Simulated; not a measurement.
# OH, PBE: a self-consistent calculation at fixed positions

Program: an electronic-structure code (development build), plane waves with its own PAW datasets. The system is an isolated atom, molecule or cluster in a periodic box.

## Input

Lengths are in Å, energies in eV and positions fractional. Keys for the starting density, mixing and convergence are left out.

```yaml
crystal:
  lattice:
    - [8.792567, 0.0, 0.0]
    - [0.0, 9.510821, 0.0]
    - [0.0, 0.0, 8.821631]
  atoms:
    - { symbol: O, position: [0.520626756, 0.538818405, 0.530168116], spin: 1.0 }
    - { symbol: H, position: [0.479373244, 0.461181595, 0.469831884] }
kpoints:
  mp_grid: { grid: [1, 1, 1], shift: [0.0, 0.0, 0.0] }
magnetization:
  spin_polarized: true
scf:
  occupations: { method: fermi_dirac }
hamiltonian:
  pseudopotentials: { kind: paw }
  xc: pbe
basis:
  ecutwfc: 420
```

## Result

- Free energy: -580.2220 eV per cell, -290.1110 eV per atom (its zero depends on the PAW datasets)
- Energy extrapolated to zero smearing: -580.2154 eV per cell
- Valence electrons: 7
- k-points at the start of the run: 1
- Spin: collinear
- Total spin moment of the cell: about 1.0 μB

Electrons near each atom are the smooth valence density's integral over a sphere (radii in Å: O 0.95, H 0.66). The spheres may overlap, only waves up to 11 Å⁻¹ are summed, and the values aren't ionic charges. The spin moments are the program's own, from other spheres that don't overlap.

| Atom | Electrons | Spin moment, μB |
|---|---|---|
| O 1 | 5.48 | 0.32 |
| H 2 | 1.02 | -0.01 |

Long-wave Fourier components of the smooth valence density, as its integral over the cell times exp(-iG·r), in electrons:

| h k l | d, Å | Re | Im |
|---|---|---|---|
| 0 1 0 | 9.511 | -6.54 | 1.32 |
| 0 0 1 | 8.822 | -6.58 | 1.02 |
| 1 0 0 | 8.793 | -6.60 | 0.70 |
| 0 1 1 | 6.468 | 5.84 | -2.19 |
| 0 1 -1 | 6.468 | 6.47 | -0.28 |
| 1 1 0 | 6.456 | 5.99 | -1.90 |
| 1 -1 0 | 6.456 | 6.35 | 0.59 |
| 1 0 1 | 6.228 | 6.08 | -1.63 |
| 1 0 -1 | 6.228 | 6.35 | 0.31 |
| 1 1 1 | 5.210 | -5.22 | 2.65 |
| 1 1 -1 | 5.210 | -6.07 | 0.91 |
| 1 -1 1 | 5.210 | -6.15 | 0.38 |
| 1 -1 -1 | 5.210 | -5.82 | -1.47 |
| 0 2 0 | 4.755 | 5.33 | -2.28 |

This state isn't known to be the ground state.
